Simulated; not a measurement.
# Pd4H4, a composed functional: a self-consistent calculation at fixed positions

Program: an electronic-structure code (development build), plane waves with its own PAW datasets. The cell is strained, with displaced atoms. It was generated, and needn't be a real material.

## Input

Lengths are in Å, energies in eV and positions fractional. Keys for the starting density, mixing and convergence are left out.

```yaml
crystal:
  lattice:
    - [-0.017965, -0.007488, 4.076645]
    - [4.092186, 0.010959, -0.017965]
    - [2.04807, 4.093661, 2.021852]
  atoms:
    - { symbol: Pd, position: [0.90884, 0.023952, 0.02508] }
    - { symbol: Pd, position: [0.490243, 0.566305, 0.030039] }
    - { symbol: Pd, position: [0.769865, 0.236293, 0.540335] }
    - { symbol: Pd, position: [0.259131, 0.79956, 0.475045] }
    - { symbol: H, position: [0.226764, 0.27855, 0.510588] }
    - { symbol: H, position: [0.788817, 0.752463, 0.446526] }
    - { symbol: H, position: [0.495946, 0.992543, 0.943014] }
    - { symbol: H, position: [0.96269, 0.503615, 0.977272] }
kpoints:
  mp_grid: { grid: [5, 5, 5], shift: [0.0, 0.5, 0.0] }
magnetization:
  spin_polarized: false
scf:
  occupations: { method: gaussian, width: 0.1765 }
  lower_state_search: "off"
hamiltonian:
  pseudopotentials: { kind: paw }
  xc: { exchange: { rpw86: 0.25, rpbe: 0.75 }, correlation: pbesol }
basis:
  ecutwfc: 420
```

## Result

- Free energy: -28056.9135 eV per cell, -3507.1142 eV per atom (its zero depends on the PAW datasets)
- Energy extrapolated to zero smearing: -28056.8994 eV per cell
- Valence electrons: 76
- k-points at the start of the run: 63
- Spin: not polarised

Electrons near each atom are the smooth valence density's integral over a sphere (radii in Å: Pd 1.40, H 0.66). The spheres may overlap, only waves up to 11 Å⁻¹ are summed, and the values aren't ionic charges.

| Atom | Electrons |
|---|---|
| Pd 1 | 17.65 |
| Pd 2 | 17.64 |
| Pd 3 | 17.61 |
| Pd 4 | 17.48 |
| H 5 | 0.64 |
| H 6 | 0.64 |
| H 7 | 0.77 |
| H 8 | 0.62 |

Long-wave Fourier components of the smooth valence density, as the integral over the cell of the density times exp(-iG·r), in electrons:

| h k l | d, Å | Re | Im |
|---|---|---|---|
| 0 0 1 | 4.092 | 0.19 | -3.35 |
| 0 1 1 | 3.668 | 2.28 | 3.72 |
| 1 0 0 | 3.654 | -0.96 | 6.46 |
| 0 1 0 | 3.652 | 6.12 | 2.89 |
| 1 0 1 | 3.644 | -7.27 | 7.94 |
| 1 -1 0 | 2.901 | -3.55 | 12.2 |
| 1 1 1 | 2.875 | -1.24 | 2.22 |
| 1 -1 -1 | 2.374 | 29.9 | 14.5 |
| 1 -1 1 | 2.359 | 31.5 | 6.59 |
| 1 1 2 | 2.354 | 31.4 | -11.3 |
| 1 1 0 | 2.351 | 32.9 | -3.13 |
| 0 1 2 | 2.275 | -2.49 | 3.27 |
| 1 0 -1 | 2.271 | 0.66 | 3.90 |
| 0 1 -1 | 2.264 | -6.82 | 2.49 |

This state isn't known to be the ground state.
